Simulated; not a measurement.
# Ni3Se2Pb2, PBE with spin-orbit coupling: a self-consistent calculation at fixed positions

Program: an electronic-structure code (development build), plane waves with its own PAW datasets. The cell matches entry 8104159 of the Crystallography Open Database, at 1.032 times its volume per atom.

## Input

Lengths are in Å, energies in eV and positions fractional. Keys for the starting density, mixing and convergence are left out.

```yaml
crystal:
  lattice:
    - [2.837801, 4.915211, 0.0]
    - [-2.837801, 4.915211, 0.0]
    - [0.0, -3.276807, 4.811939]
  atoms:
    - { symbol: Ni, position: [0.0, 0.0, 0.5], spin: 2, spin_axis: [0.0, -0.56286, 0.82655] }
    - { symbol: Ni, position: [0.5, 0.0, 0.5], spin: 2, spin_axis: [0.0, -0.56286, 0.82655] }
    - { symbol: Ni, position: [0.0, 0.5, 0.5], spin: 2, spin_axis: [0.0, -0.56286, 0.82655] }
    - { symbol: Se, position: [0.2809, 0.2809, 0.8427] }
    - { symbol: Se, position: [0.7191, 0.7191, 0.1573] }
    - { symbol: Pb, position: [0.5, 0.5, 0.5] }
    - { symbol: Pb, position: [0.0, 0.0, 0.0] }
kpoints:
  mp_grid: { grid: [4, 4, 4], shift: [0.0, 0.0, 0.5] }
magnetization:
  noncollinear: true
  spin_orbit: true
scf:
  occupations: { method: cold, width: 0.1156 }
hamiltonian:
  pseudopotentials: { kind: paw_fr }
  xc: pbe
basis:
  ecutwfc: 420
```

## Result

- Free energy: -52350.2422 eV per cell, -7478.6060 eV per atom (its zero depends on the PAW datasets)
- Energy extrapolated to zero smearing: -52350.2446 eV per cell
- Valence electrons: 114
- k-points at the start of the run: 20
- Spin: spinor wavefunctions, with every site's spin moment under 0.01 μB

Electrons near each atom are the smooth valence density's integral over a sphere (radii in Å: Ni 1.38, Se 1.40, Pb 1.40). The spheres may overlap, only waves up to 11 Å⁻¹ are summed, and the values aren't ionic charges.

| Atom | Electrons |
|---|---|
| Ni 1 | 17.67 |
| Ni 2 | 17.67 |
| Ni 3 | 17.67 |
| Se 4 | 15.19 |
| Se 5 | 15.19 |
| Pb 6 | 11.98 |
| Pb 7 | 11.95 |

Long-wave Fourier components of the smooth valence density, as its integral over the cell times exp(-iG·r), in electrons:

| h k l | d, Å | Re | Im |
|---|---|---|---|
| 0 0 1 | 4.812 | -33.1 | 0.00 |
| 0 1 0 | 4.653 | 10.7 | 0.00 |
| 1 0 0 | 4.653 | 10.7 | 0.00 |
| 1 1 -1 | 4.653 | 10.7 | 0.00 |
| 0 1 -1 | 4.063 | -19.6 | 0.00 |
| 1 0 -1 | 4.063 | -19.6 | 0.00 |
| 1 1 0 | 4.063 | -19.6 | 0.00 |
| 0 1 1 | 2.909 | 16.2 | 0.00 |
| 1 0 1 | 2.909 | 16.2 | 0.00 |
| 1 1 -2 | 2.909 | 16.2 | 0.00 |
| 1 -1 0 | 2.838 | 21.7 | 0.00 |
| 1 2 -1 | 2.838 | 21.7 | 0.00 |
| 2 1 -1 | 2.838 | 21.7 | 0.00 |
| 0 1 -2 | 2.490 | -3.52 | 0.00 |

This state isn't known to be the ground state.
